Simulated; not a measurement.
# Eu6Mo2O6N2, r2SCAN: a self-consistent calculation at fixed positions

Program: an electronic-structure code (development build), plane waves with its own PAW datasets. The cell is a known structure type with other elements put in, at an estimated volume. It was generated, and needn't be a real material.

## Input

Lengths are in Å, energies in eV and positions fractional. Keys for the starting density, mixing and convergence are left out.

```yaml
crystal:
  lattice:
    - [8.031414, 0.0, 0.0]
    - [0.0, 6.926947, 0.0]
    - [0.0, 0.0, 6.249525]
  atoms:
    - { symbol: Eu, position: [0.244, 0.3277, 0.984] }
    - { symbol: Eu, position: [0.256, 0.6723, 0.484] }
    - { symbol: Eu, position: [0.756, 0.3277, 0.984] }
    - { symbol: Eu, position: [0.744, 0.6723, 0.484] }
    - { symbol: Mo, position: [0.0, 0.8257, 0.0] }
    - { symbol: Mo, position: [0.5, 0.1743, 0.5] }
    - { symbol: O, position: [0.2056, 0.6902, 0.8975] }
    - { symbol: O, position: [0.2944, 0.3098, 0.3975] }
    - { symbol: O, position: [0.7944, 0.6902, 0.8975] }
    - { symbol: O, position: [0.7056, 0.3098, 0.3975] }
    - { symbol: Eu, position: [0.5, 0.8386, 0.981] }
    - { symbol: Eu, position: [0.0, 0.1614, 0.481] }
    - { symbol: "N", position: [0.5, 0.173, 0.8194] }
    - { symbol: "N", position: [0.0, 0.827, 0.3194] }
    - { symbol: O, position: [0.0, 0.101, 0.8975] }
    - { symbol: O, position: [0.5, 0.899, 0.3975] }
kpoints:
  mp_grid: { grid: [3, 3, 3], shift: [0.5, 0.5, 0.0] }
magnetization:
  spin_polarized: false
scf:
  occupations: { method: fermi_dirac }
  lower_state_search: standard
hamiltonian:
  pseudopotentials: { kind: paw }
  xc: r2scan
basis:
  ecutwfc: 500
```

## Result

- Free energy: -66764.7232 eV per cell, -4172.7952 eV per atom (its zero depends on the PAW datasets)
- Energy extrapolated to zero smearing: -66764.1605 eV per cell
- Valence electrons: 176
- k-points at the start of the run: 14 (the crystal's symmetry wasn't imposed)
- Spin: not polarised

Electrons near each atom are the smooth valence density's integral over a sphere (radii in Å: Eu 1.40, Mo 1.40, O 0.95, N 1.02). The spheres may overlap, only waves up to 11 Å⁻¹ are summed, and the values aren't ionic charges.

| Atom | Electrons |
|---|---|
| Eu 1 | 14.69 |
| Eu 2 | 14.70 |
| Eu 3 | 14.70 |
| Eu 4 | 14.69 |
| Mo 5 | 12.85 |
| Mo 6 | 12.85 |
| O 7 | 5.64 |
| O 8 | 5.64 |
| O 9 | 5.64 |
| O 10 | 5.64 |
| Eu 11 | 14.70 |
| Eu 12 | 14.70 |
| N 13 | 4.78 |
| N 14 | 4.78 |
| O 15 | 5.64 |
| O 16 | 5.64 |

Long-wave Fourier components of the smooth valence density, as its integral over the cell times exp(-iG·r), in electrons:

| h k l | d, Å | Re | Im |
|---|---|---|---|
| 0 1 0 | 6.927 | 4.09 | 0.00 |
| 1 1 0 | 5.245 | 0.00 | 2.07 |
| 1 -1 0 | 5.245 | 0.00 | -2.07 |
| 1 0 1 | 4.932 | 7.09 | -1.01 |
| 1 0 -1 | 4.932 | 7.09 | 1.00 |
| 0 1 1 | 4.640 | 0.83 | 2.76 |
| 0 1 -1 | 4.640 | -0.83 | 2.76 |
| 1 1 1 | 4.018 | -1.12 | -1.34 |
| 1 1 -1 | 4.018 | -1.12 | 1.33 |
| 1 -1 1 | 4.018 | -1.12 | -1.34 |
| 1 -1 -1 | 4.018 | -1.12 | 1.33 |
| 2 0 0 | 4.016 | -2.88 | 0.02 |
| 2 1 0 | 3.474 | 57.3 | 0.00 |
| 2 -1 0 | 3.474 | 57.3 | 0.00 |

This state isn't known to be the ground state.
